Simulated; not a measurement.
# CeIn5Co, PBE: a self-consistent calculation at fixed positions

Program: an electronic-structure code (development build), plane waves with its own PAW datasets. The cell is strained, with displaced atoms. It was generated, and needn't be a real material.

## Input

Lengths are in Å, energies in eV and positions fractional. Keys for the starting density, mixing and convergence are left out.

```yaml
crystal:
  lattice:
    - [4.469125, -0.012273, 0.038953]
    - [-0.012273, 4.520093, 0.006338]
    - [0.063836, 0.010387, 7.31304]
  atoms:
    - { symbol: Ce, position: [0.990536, 0.993385, 0.010456] }
    - { symbol: In, position: [0.028531, 0.485904, 0.321229] }
    - { symbol: In, position: [0.492517, 0.991797, 0.324971] }
    - { symbol: In, position: [0.01946, 0.48023, 0.730783] }
    - { symbol: In, position: [0.47301, 0.005205, 0.705093] }
    - { symbol: Co, position: [0.014808, 0.972948, 0.517124] }
    - { symbol: In, position: [0.454491, 0.47901, 0.00467] }
kpoints:
  mp_grid: { grid: [4, 4, 3], shift: [0.0, 0.0, 0.0] }
magnetization:
  spin_polarized: false
scf:
  occupations: { method: fermi_dirac }
  lower_state_search: "off"
hamiltonian:
  pseudopotentials: { kind: paw }
  xc: pbe
basis:
  ecutwfc: 420
```

## Result

- Free energy: -39691.8578 eV per cell, -5670.2654 eV per atom (its zero depends on the PAW datasets)
- Energy extrapolated to zero smearing: -39691.7430 eV per cell
- Valence electrons: 94
- k-points at the start of the run: 26
- Spin: not polarised

Electrons near each atom are the smooth valence density's integral over a sphere (radii in Å: Ce 1.40, In 1.40, Co 1.39). The spheres may overlap, only waves up to 11 Å⁻¹ are summed, and the values aren't ionic charges.

| Atom | Electrons |
|---|---|
| Ce 1 | 9.51 |
| In 2 | 11.59 |
| In 3 | 11.63 |
| In 4 | 11.64 |
| In 5 | 11.67 |
| Co 6 | 16.75 |
| In 7 | 11.64 |

Long-wave Fourier components of the smooth valence density, as its integral over the cell times exp(-iG·r), in electrons:

| h k l | d, Å | Re | Im |
|---|---|---|---|
| 0 0 1 | 7.312 | -9.30 | 2.60 |
| 0 1 0 | 4.520 | 12.5 | -0.40 |
| 1 0 0 | 4.469 | 12.7 | -8.82 |
| 0 1 1 | 3.850 | -17.2 | -1.79 |
| 1 0 1 | 3.843 | -13.8 | 2.31 |
| 0 1 -1 | 3.840 | -18.9 | -4.16 |
| 1 0 -1 | 3.784 | -15.4 | -1.16 |
| 0 0 2 | 3.656 | 1.75 | 2.91 |
| 1 -1 0 | 3.187 | -5.75 | 0.39 |
| 1 1 0 | 3.169 | -6.47 | 3.50 |
| 1 -1 1 | 2.932 | 10.8 | 3.55 |
| 1 1 1 | 2.923 | 9.02 | 2.49 |
| 1 -1 -1 | 2.910 | 7.01 | 4.04 |
| 1 1 -1 | 2.893 | 6.94 | 3.08 |

This state isn't known to be the ground state.
